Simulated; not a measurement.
# Sr2Ti2O6, r2SCAN +U: a self-consistent calculation at fixed positions

Program: an electronic-structure code (development build), plane waves with its own PAW datasets. The cell matches entry 7212245 of the Crystallography Open Database, at 0.991 times its volume per atom.

## Input

Lengths are in Å, energies in eV and positions fractional. Keys for the starting density, mixing and convergence are left out.

```yaml
crystal:
  lattice:
    - [3.89254512, 3.89254512, 0.0]
    - [0.0, 3.89254512, 3.89254512]
    - [3.89254512, 0.0, 3.89254512]
  atoms:
    - { symbol: Sr, position: [0.0, 0.0, 0.0] }
    - { symbol: Sr, position: [0.5, 0.5, 0.5] }
    - { symbol: Ti, position: [0.25, 0.25, 0.25] }
    - { symbol: Ti, position: [0.75, 0.75, 0.75] }
    - { symbol: O, position: [0.0, 0.5, 0.0] }
    - { symbol: O, position: [0.5, 0.0, 0.5] }
    - { symbol: O, position: [0.0, 0.0, 0.5] }
    - { symbol: O, position: [0.5, 0.5, 0.0] }
    - { symbol: O, position: [0.0, 0.5, 0.5] }
    - { symbol: O, position: [0.5, 0.0, 0.0] }
kpoints:
  mp_grid: { grid: [4, 4, 4], shift: [0.0, 0.0, 0.0] }
magnetization:
  spin_polarized: true
scf:
  occupations: { method: cold, width: 0.0936 }
hamiltonian:
  pseudopotentials: { kind: paw }
  xc: r2scan
  hubbard:
    projectors: all-electron-ortho-atomic
    sites: [{ species: Ti, l: d, u_eff: 3.22 }]
total_charge: 1
basis:
  ecutwfc: 500
```

## Result

- Free energy: -15553.5723 eV per cell, -1555.3572 eV per atom (its zero depends on the PAW datasets)
- Energy extrapolated to zero smearing: -15553.5735 eV per cell
- Valence electrons: 79
- k-points at the start of the run: 8
- Spin: collinear
- Total spin moment of the cell: about 1.0 μB

Electrons near each atom are the smooth valence density's integral over a sphere (radii in Å: Sr 1.40, Ti 1.40, O 0.95). The spheres may overlap, only waves up to 11 Å⁻¹ are summed, and the values aren't ionic charges. The spin moments are the program's own, from other spheres that don't overlap.

| Atom | Electrons | Spin moment, μB |
|---|---|---|
| Sr 1 | 8.02 | -0.01 |
| Sr 2 | 8.02 | -0.01 |
| Ti 3 | 11.92 | -0.04 |
| Ti 4 | 11.92 | -0.04 |
| O 5 | 5.74 | 0.17 |
| O 6 | 5.74 | 0.17 |
| O 7 | 5.74 | 0.17 |
| O 8 | 5.74 | 0.17 |
| O 9 | 5.74 | 0.17 |
| O 10 | 5.74 | 0.17 |

Long-wave Fourier components of the smooth valence density, as its integral over the cell times exp(-iG·r), in electrons:

| h k l | d, Å | Re | Im |
|---|---|---|---|
| 1 0 1 | 3.893 | -15.0 | 0.00 |
| 1 1 0 | 3.893 | -15.0 | 0.00 |
| 0 1 1 | 3.893 | -15.0 | 0.00 |
| 0 1 -1 | 2.752 | 13.0 | 0.00 |
| 1 2 1 | 2.752 | 13.0 | 0.00 |
| 1 -1 0 | 2.752 | 13.0 | 0.00 |
| 2 1 1 | 2.752 | 13.0 | 0.00 |
| 1 0 -1 | 2.752 | 13.0 | 0.00 |
| 1 1 2 | 2.752 | 13.0 | 0.00 |
| 0 0 2 | 2.247 | 16.3 | 0.00 |
| 0 2 0 | 2.247 | 16.3 | 0.00 |
| 2 0 0 | 2.247 | 16.3 | 0.00 |
| 2 2 2 | 2.247 | 16.3 | 0.00 |
| 2 0 2 | 1.946 | 31.0 | 0.00 |

This state isn't known to be the ground state.
